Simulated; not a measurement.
# Mg2Si, PBE: a self-consistent calculation at fixed positions

Program: an electronic-structure code (development build), plane waves with its own PAW datasets. The cell is strained, with displaced atoms. It was generated, and needn't be a real material.

## Input

Lengths are in Å, energies in eV and positions fractional. Keys for the starting density, mixing and convergence are left out.

```yaml
crystal:
  lattice:
    - [-0.004033, 3.310087, 3.272641]
    - [3.313112, 0.00501, 3.263598]
    - [3.301778, 3.28971, 0.016344]
  atoms:
    - { symbol: Mg, position: [0.265853, 0.258179, 0.210822] }
    - { symbol: Mg, position: [0.751914, 0.749416, 0.753481] }
    - { symbol: Si, position: [0.984595, 0.025048, 0.014929] }
kpoints:
  mp_grid: { grid: [5, 5, 5], shift: [0.5, 0.0, 0.5] }
magnetization:
  spin_polarized: false
scf:
  occupations: { method: fermi_dirac }
  lower_state_search: "off"
hamiltonian:
  pseudopotentials: { kind: paw }
  xc: pbe
basis:
  ecutwfc: 420
```

## Result

- Free energy: -4483.7325 eV per cell, -1494.5775 eV per atom (its zero depends on the PAW datasets)
- Energy extrapolated to zero smearing: -4483.7299 eV per cell
- Valence electrons: 24
- k-points at the start of the run: 63
- Spin: not polarised

Electrons near each atom are the smooth valence density's integral over a sphere (radii in Å: Mg 1.40, Si 1.40). The spheres may overlap, only waves up to 11 Å⁻¹ are summed, and the values aren't ionic charges.

| Atom | Electrons |
|---|---|
| Mg 1 | 8.85 |
| Mg 2 | 8.84 |
| Si 3 | 3.22 |

Long-wave Fourier components of the smooth valence density, as its integral over the cell times exp(-iG·r), in electrons:

| h k l | d, Å | Re | Im |
|---|---|---|---|
| 1 0 0 | 3.810 | 1.24 | 0.24 |
| 1 1 1 | 3.804 | 0.92 | -0.35 |
| 0 1 0 | 3.796 | 1.45 | -0.30 |
| 0 0 1 | 3.779 | 3.94 | 0.04 |
| 0 1 1 | 3.309 | -13.2 | -1.69 |
| 1 0 1 | 3.297 | -13.2 | -0.82 |
| 1 1 0 | 3.260 | -13.2 | 1.08 |
| 1 -1 0 | 2.341 | 12.8 | -0.34 |
| 1 1 2 | 2.330 | 12.4 | 1.72 |
| 2 1 1 | 2.327 | 12.8 | -0.31 |
| 1 2 1 | 2.325 | 12.7 | 0.04 |
| 1 0 -1 | 2.320 | 12.4 | -2.02 |
| 0 1 -1 | 2.309 | 12.5 | -1.70 |
| 1 -1 -1 | 1.995 | 1.61 | -0.23 |

This state isn't known to be the ground state.
